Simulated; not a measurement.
# Ta6Au2, a composed functional: a self-consistent calculation at fixed positions

Program: an electronic-structure code (development build), plane waves with its own PAW datasets. The cell matches entry 1510309 of the Crystallography Open Database, at 1.027 times its volume per atom.

## Input

Lengths are in Å, energies in eV and positions fractional. Keys for the starting density, mixing and convergence are left out.

```yaml
crystal:
  lattice:
    - [5.26599699, 0.0, 0.0]
    - [0.0, 5.26599699, 0.0]
    - [0.0, 0.0, 5.26599699]
  atoms:
    - { symbol: Ta, position: [0.25, 0.0, 0.5] }
    - { symbol: Ta, position: [0.5, 0.75, 0.0] }
    - { symbol: Ta, position: [0.75, 0.0, 0.5] }
    - { symbol: Ta, position: [0.5, 0.25, 0.0] }
    - { symbol: Ta, position: [0.0, 0.5, 0.75] }
    - { symbol: Ta, position: [0.0, 0.5, 0.25] }
    - { symbol: Au, position: [0.0, 0.0, 0.0] }
    - { symbol: Au, position: [0.5, 0.5, 0.5] }
kpoints:
  mp_grid: { grid: [4, 4, 4], shift: [0.5, 0.5, 0.5] }
magnetization:
  spin_polarized: false
scf:
  occupations: { method: fermi_dirac }
  lower_state_search: "off"
hamiltonian:
  pseudopotentials: { kind: paw }
  xc: { exchange: { rpbe: 0.25, slater: 0.75 }, correlation: pbesol }
basis:
  ecutwfc: 420
```

## Result

- Free energy: -83965.6851 eV per cell, -10495.7106 eV per atom (its zero depends on the PAW datasets)
- Energy extrapolated to zero smearing: -83965.5111 eV per cell
- Valence electrons: 116
- k-points at the start of the run: 4
- Spin: not polarised

Electrons near each atom are the smooth valence density's integral over a sphere (radii in Å: Ta 1.40, Au 1.40). The spheres may overlap, only waves up to 11 Å⁻¹ are summed, and the values aren't ionic charges.

| Atom | Electrons |
|---|---|
| Ta 1 | 11.25 |
| Ta 2 | 11.25 |
| Ta 3 | 11.25 |
| Ta 4 | 11.25 |
| Ta 5 | 11.25 |
| Ta 6 | 11.25 |
| Au 7 | 18.06 |
| Au 8 | 18.06 |

Long-wave Fourier components of the smooth valence density, as its integral over the cell times exp(-iG·r), in electrons:

| h k l | d, Å | Re | Im |
|---|---|---|---|
| 0 1 1 | 3.724 | 11.0 | 0.00 |
| 0 1 -1 | 3.724 | 11.0 | 0.00 |
| 1 0 1 | 3.724 | 11.0 | 0.00 |
| 1 0 -1 | 3.724 | 11.0 | 0.00 |
| 1 1 0 | 3.724 | 11.0 | 0.00 |
| 1 -1 0 | 3.724 | 11.0 | 0.00 |
| 0 0 2 | 2.633 | 31.8 | 0.00 |
| 0 2 0 | 2.633 | 31.8 | 0.00 |
| 2 0 0 | 2.633 | 31.8 | 0.00 |
| 0 1 2 | 2.355 | 18.4 | 0.00 |
| 0 1 -2 | 2.355 | 18.4 | 0.00 |
| 0 2 1 | 2.355 | -18.4 | 0.00 |
| 0 2 -1 | 2.355 | -18.4 | 0.00 |
| 1 0 2 | 2.355 | -18.4 | 0.00 |

This state isn't known to be the ground state.
